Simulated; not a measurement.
# B2Ca, PBE: a self-consistent calculation at fixed positions

Program: an electronic-structure code (development build), plane waves with its own PAW datasets. The cell is a known structure type with other elements put in, then strained and with its atoms displaced. It was generated, and needn't be a real material.

## Input

Lengths are in Å, energies in eV and positions fractional. Keys for the starting density, mixing and convergence are left out.

```yaml
crystal:
  lattice:
    - [0.002784, 2.930974, 0.017588]
    - [2.952036, 0.002784, 0.003793]
    - [1.47279, 1.445454, -3.583267]
  atoms:
    - { symbol: B, position: [0.335684, 0.342154, 0.333829] }
    - { symbol: B, position: [0.670355, 0.589559, 0.627064] }
    - { symbol: Ca, position: [0.96708, 0.950422, 0.974257] }
kpoints:
  mp_grid: { grid: [7, 7, 5], shift: [0.5, 0.0, 0.5] }
magnetization:
  spin_polarized: false
scf:
  occupations: { method: fermi_dirac, width: 0.0117 }
  lower_state_search: "off"
hamiltonian:
  pseudopotentials: { kind: paw }
  xc: pbe
basis:
  ecutwfc: 420
```

## Result

- Free energy: -2122.9894 eV per cell, -707.6631 eV per atom (its zero depends on the PAW datasets)
- Energy extrapolated to zero smearing: -2122.9888 eV per cell
- Valence electrons: 16
- k-points at the start of the run: 123
- Spin: not polarised

Electrons near each atom are the smooth valence density's integral over a sphere (radii in Å: B 1.15, Ca 1.40). The spheres may overlap, only waves up to 11 Å⁻¹ are summed, and the values aren't ionic charges.

| Atom | Electrons |
|---|---|
| B 1 | 2.66 |
| B 2 | 2.66 |
| Ca 3 | 9.37 |

Long-wave Fourier components of the smooth valence density, as its integral over the cell times exp(-iG·r), in electrons:

| h k l | d, Å | Re | Im |
|---|---|---|---|
| 0 0 1 | 3.594 | 4.38 | 0.80 |
| 0 1 0 | 2.733 | 3.34 | 1.25 |
| 0 1 1 | 2.728 | 4.38 | 2.30 |
| 1 0 0 | 2.725 | 3.96 | 1.11 |
| 1 0 1 | 2.703 | 3.94 | 1.79 |
| 1 1 1 | 2.082 | 3.93 | 2.70 |
| 1 -1 0 | 2.078 | 4.83 | -0.65 |
| 1 0 -1 | 1.866 | 3.78 | 0.05 |
| 0 1 -1 | 1.863 | 3.74 | 0.53 |
| 0 1 2 | 1.858 | 3.02 | 2.10 |
| 1 0 2 | 1.844 | 3.23 | 1.69 |
| 1 1 0 | 1.810 | 2.61 | 1.50 |
| 1 -1 -1 | 1.804 | 2.64 | -0.69 |
| 0 0 2 | 1.797 | 2.73 | 0.92 |

This state isn't known to be the ground state.
